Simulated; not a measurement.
# PrS2, r2SCAN: a self-consistent calculation at fixed positions

Program: an electronic-structure code (development build), plane waves with its own PAW datasets. The system is an isolated atom, molecule or cluster in a periodic box.

## Input

Lengths are in Å, energies in eV and positions fractional. Keys for the starting density, mixing and convergence are left out.

```yaml
crystal:
  lattice:
    - [11.97692, 0.0, 0.0]
    - [0.0, 10.278362, 0.0]
    - [0.0, 0.0, 14.283611]
  atoms:
    - { symbol: Pr, position: [0.500824727, 0.498005726, 0.49858097], spin: 2 }
    - { symbol: S, position: [0.403174056, 0.46980088, 0.338064604] }
    - { symbol: S, position: [0.596825944, 0.53019912, 0.661935396] }
kpoints:
  mp_grid: { grid: [1, 1, 1], shift: [0.0, 0.0, 0.0] }
magnetization:
  spin_polarized: true
scf:
  occupations: { method: gaussian, width: 0.0542 }
hamiltonian:
  pseudopotentials: { kind: paw }
  xc: r2scan
basis:
  ecutwfc: 500
```

## Result

- Free energy: -8760.2357 eV per cell, -2920.0786 eV per atom (its zero depends on the PAW datasets)
- Energy extrapolated to zero smearing: -8760.2357 eV per cell
- Valence electrons: 25
- k-points at the start of the run: 1
- Spin: collinear
- Total spin moment of the cell: about 1.0 μB

Electrons near each atom are the smooth valence density's integral over a sphere (radii in Å: Pr 1.40, S 1.32). The spheres may overlap, only waves up to 11 Å⁻¹ are summed, and the values aren't ionic charges. The spin moments are the program's own, from other spheres that don't overlap.

| Atom | Electrons | Spin moment, μB |
|---|---|---|
| Pr 1 | 10.44 | 2.04 |
| S 2 | 5.13 | -0.41 |
| S 3 | 5.11 | -0.44 |

Long-wave Fourier components of the smooth valence density, as its integral over the cell times exp(-iG·r), in electrons:

| h k l | d, Å | Re | Im |
|---|---|---|---|
| 0 0 1 | 14.284 | -18.1 | -0.10 |
| 1 0 0 | 11.977 | -21.5 | 0.06 |
| 0 1 0 | 10.278 | -23.0 | -0.14 |
| 1 0 1 | 9.178 | 10.3 | 0.04 |
| 1 0 -1 | 9.178 | 21.8 | -0.15 |
| 0 1 1 | 8.343 | 14.9 | 0.23 |
| 0 1 -1 | 8.343 | 18.6 | 0.03 |
| 1 1 0 | 7.800 | 18.6 | 0.08 |
| 1 -1 0 | 7.800 | 21.0 | -0.18 |
| 0 0 2 | 7.142 | 5.32 | 0.18 |
| 1 1 1 | 6.846 | -7.61 | -0.16 |
| 1 1 -1 | 6.846 | -21.0 | 0.02 |
| 1 -1 1 | 6.846 | -11.8 | 0.08 |
| 1 -1 -1 | 6.846 | -19.3 | 0.27 |

This state isn't known to be the ground state.
